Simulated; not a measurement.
# W2Te4, PBE with spin-orbit coupling: a self-consistent calculation at fixed positions

Program: an electronic-structure code (development build), plane waves with its own PAW datasets. The cell is a known structure type with other elements put in, then strained and with its atoms displaced. It was generated, and needn't be a real material.

## Input

Lengths are in Å, energies in eV and positions fractional. Keys for the starting density, mixing and convergence are left out.

```yaml
crystal:
  lattice:
    - [1.787358, 3.068425, -0.010129]
    - [-1.774253, 3.06086, -0.018621]
    - [0.0337, -0.065868, 13.966031]
  atoms:
    - { symbol: W, position: [0.355262, 0.338994, 0.250976], spin: 1, spin_axis: [0.00241, -0.00472, 0.99999] }
    - { symbol: W, position: [0.652305, 0.658071, 0.753309], spin: 1, spin_axis: [0.00241, -0.00472, 0.99999] }
    - { symbol: Te, position: [0.334382, 0.300182, 0.622377] }
    - { symbol: Te, position: [0.710819, 0.66466, 0.126356] }
    - { symbol: Te, position: [0.306578, 0.344457, 0.873248] }
    - { symbol: Te, position: [0.671314, 0.678388, 0.368767] }
kpoints:
  mp_grid: { grid: [6, 6, 2], shift: [0.5, 0.5, 0.5] }
magnetization:
  noncollinear: true
  spin_orbit: true
scf:
  occupations: { method: fermi_dirac }
hamiltonian:
  pseudopotentials: { kind: paw_fr }
  xc: pbe
basis:
  ecutwfc: 420
```

## Result

- Free energy: -48749.4128 eV per cell, -8124.9021 eV per atom (its zero depends on the PAW datasets)
- Energy extrapolated to zero smearing: -48749.4103 eV per cell
- Valence electrons: 92
- k-points at the start of the run: 72
- Spin: spinor wavefunctions, with every site's spin moment under 0.01 μB

Electrons near each atom are the smooth valence density's integral over a sphere (radii in Å: W 1.40, Te 1.40). The spheres may overlap, only waves up to 11 Å⁻¹ are summed, and the values aren't ionic charges.

| Atom | Electrons |
|---|---|
| W 1 | 12.61 |
| W 2 | 12.50 |
| Te 3 | 14.23 |
| Te 4 | 14.29 |
| Te 5 | 14.35 |
| Te 6 | 14.38 |

Long-wave Fourier components of the smooth valence density, as its integral over the cell times exp(-iG·r), in electrons:

| h k l | d, Å | Re | Im |
|---|---|---|---|
| 0 0 1 | 13.965 | 0.24 | -0.58 |
| 0 0 2 | 6.983 | -25.7 | 0.63 |
| 0 0 3 | 4.655 | -0.44 | 1.48 |
| 0 0 4 | 3.491 | -25.0 | -3.36 |
| 1 0 0 | 3.085 | -24.2 | 0.69 |
| 0 1 0 | 3.074 | -25.6 | -0.27 |
| 1 1 0 | 3.064 | -29.8 | 0.53 |
| 1 0 -1 | 3.013 | -10.2 | 1.03 |
| 1 0 1 | 3.012 | 15.2 | 0.16 |
| 0 1 -1 | 3.007 | -13.6 | 0.50 |
| 1 1 -1 | 2.999 | 6.60 | 0.27 |
| 0 1 1 | 2.996 | 9.12 | 1.59 |
| 1 1 1 | 2.987 | -7.24 | 1.00 |
| 1 0 -2 | 2.823 | 7.00 | -0.12 |

This state isn't known to be the ground state.
